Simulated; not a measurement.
# Sc2Mo3, a composed functional: a self-consistent calculation at fixed positions

Program: an electronic-structure code (development build), plane waves with its own PAW datasets. The cell is a crystal's, with a point defect. It was generated, and needn't be a real material.

## Input

Lengths are in Å, energies in eV and positions fractional. Keys for the starting density, mixing and convergence are left out.

```yaml
crystal:
  lattice:
    - [3.875201, 0.009561, 0.021213]
    - [1.919933, -7.129329, 0.025681]
    - [-0.020824, 0.008008, -3.832538]
  atoms:
    - { symbol: Sc, position: [0.15026, 0.792045, 0.770164] }
    - { symbol: Sc, position: [0.871436, 0.173656, 0.26371] }
    - { symbol: Mo, position: [0.460526, 0.099886, 0.769415] }
    - { symbol: Mo, position: [0.508743, 0.861673, 0.256178] }
    - { symbol: Mo, position: [0.227764, 0.511479, 0.226144] }
kpoints:
  mp_grid: { grid: [5, 3, 5], shift: [0.5, 0.5, 0.5] }
magnetization:
  spin_polarized: false
scf:
  occupations: { method: fermi_dirac }
  lower_state_search: "off"
hamiltonian:
  pseudopotentials: { kind: paw }
  xc: { exchange: r2scan, correlation: pbesol }
basis:
  ecutwfc: 500
```

## Result

- Free energy: -19206.1587 eV per cell, -3841.2317 eV per atom (its zero depends on the PAW datasets)
- Energy extrapolated to zero smearing: -19206.0459 eV per cell
- Valence electrons: 64
- k-points at the start of the run: 38
- Spin: not polarised

Electrons near each atom are the smooth valence density's integral over a sphere (radii in Å: Sc 1.40, Mo 1.40). The spheres may overlap, only waves up to 11 Å⁻¹ are summed, and the values aren't ionic charges.

| Atom | Electrons |
|---|---|
| Sc 1 | 9.98 |
| Sc 2 | 9.74 |
| Mo 3 | 12.83 |
| Mo 4 | 12.89 |
| Mo 5 | 12.31 |

Long-wave Fourier components of the smooth valence density, as its integral over the cell times exp(-iG·r), in electrons:

| h k l | d, Å | Re | Im |
|---|---|---|---|
| 0 1 0 | 7.134 | 12.8 | 3.90 |
| 0 0 1 | 3.832 | 2.57 | -9.47 |
| 1 0 0 | 3.744 | -7.74 | -11.8 |
| 1 1 0 | 3.735 | -1.64 | 6.54 |
| 0 2 0 | 3.567 | -0.01 | -3.25 |
| 0 1 -1 | 3.382 | -0.16 | -7.81 |
| 0 1 1 | 3.370 | -1.19 | 9.01 |
| 1 -1 0 | 3.011 | -17.4 | 8.76 |
| 1 2 0 | 2.997 | -2.77 | -8.65 |
| 1 0 -1 | 2.691 | -4.35 | -0.94 |
| 1 1 -1 | 2.690 | 3.80 | 3.19 |
| 1 0 1 | 2.666 | 3.64 | -3.37 |
| 1 1 1 | 2.659 | -4.59 | 0.59 |
| 0 2 -1 | 2.617 | -3.39 | 4.29 |

This state isn't known to be the ground state.
